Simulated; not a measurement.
# SbSe3Na3, BLYP: a self-consistent calculation at fixed positions

Program: an electronic-structure code (development build), plane waves with its own PAW datasets. The cell is a crystal's, with a point defect. It was generated, and needn't be a real material.

## Input

Lengths are in Å, energies in eV and positions fractional. Keys for the starting density, mixing and convergence are left out.

```yaml
crystal:
  lattice:
    - [-3.792719, 3.764202, 3.846527]
    - [3.816883, -3.853862, 3.96035]
    - [3.863031, 3.924174, -3.936187]
  atoms:
    - { symbol: Sb, position: [0.042586, 0.98282, 0.951134] }
    - { symbol: Se, position: [0.572861, 0.991149, 0.969667] }
    - { symbol: Se, position: [0.046217, 0.033745, 0.64067] }
    - { symbol: Se, position: [0.972176, 0.608221, 0.932967] }
    - { symbol: Na, position: [0.976299, 0.495646, 0.452468] }
    - { symbol: Na, position: [0.520001, 0.947746, 0.471219] }
    - { symbol: Na, position: [0.523358, 0.508768, 0.002003] }
kpoints:
  mp_grid: { grid: [4, 4, 4], shift: [0.5, 0.5, 0.0] }
magnetization:
  spin_polarized: false
scf:
  occupations: { method: fermi_dirac }
  lower_state_search: "off"
hamiltonian:
  pseudopotentials: { kind: paw }
  xc: blyp
basis:
  ecutwfc: 420
```

## Result

- Free energy: -27413.7339 eV per cell, -3916.2477 eV per atom (its zero depends on the PAW datasets)
- Energy extrapolated to zero smearing: -27413.7323 eV per cell
- Valence electrons: 90
- k-points at the start of the run: 32
- Spin: not polarised

Electrons near each atom are the smooth valence density's integral over a sphere (radii in Å: Sb 1.40, Se 1.40, Na 1.40). The spheres may overlap, only waves up to 11 Å⁻¹ are summed, and the values aren't ionic charges.

| Atom | Electrons |
|---|---|
| Sb 1 | 13.30 |
| Se 2 | 14.88 |
| Se 3 | 15.24 |
| Se 4 | 15.12 |
| Na 5 | 8.16 |
| Na 6 | 8.14 |
| Na 7 | 8.16 |

Long-wave Fourier components of the smooth valence density, as the integral over the cell of the density times exp(-iG·r), in electrons:

| h k l | d, Å | Re | Im |
|---|---|---|---|
| 0 1 -1 | 5.541 | 0.68 | -3.38 |
| 0 1 0 | 5.492 | 21.2 | 10.7 |
| 0 0 1 | 5.483 | 22.4 | 19.4 |
| 1 0 -1 | 5.456 | -7.10 | -9.56 |
| 1 0 0 | 5.414 | 18.9 | 4.82 |
| 1 -1 0 | 5.383 | -3.20 | -7.52 |
| 1 1 -1 | 3.903 | 1.09 | 5.50 |
| 1 -1 1 | 3.843 | 8.43 | 1.72 |
| 1 -1 -1 | 3.839 | -1.31 | -18.7 |
| 1 1 -2 | 3.197 | -6.53 | 26.2 |
| 0 2 -1 | 3.191 | 1.94 | -20.4 |
| 0 1 -2 | 3.186 | 12.7 | 18.5 |
| 1 0 -2 | 3.169 | 1.63 | 6.84 |
| 1 1 0 | 3.162 | -7.99 | -0.95 |

This state isn't known to be the ground state.
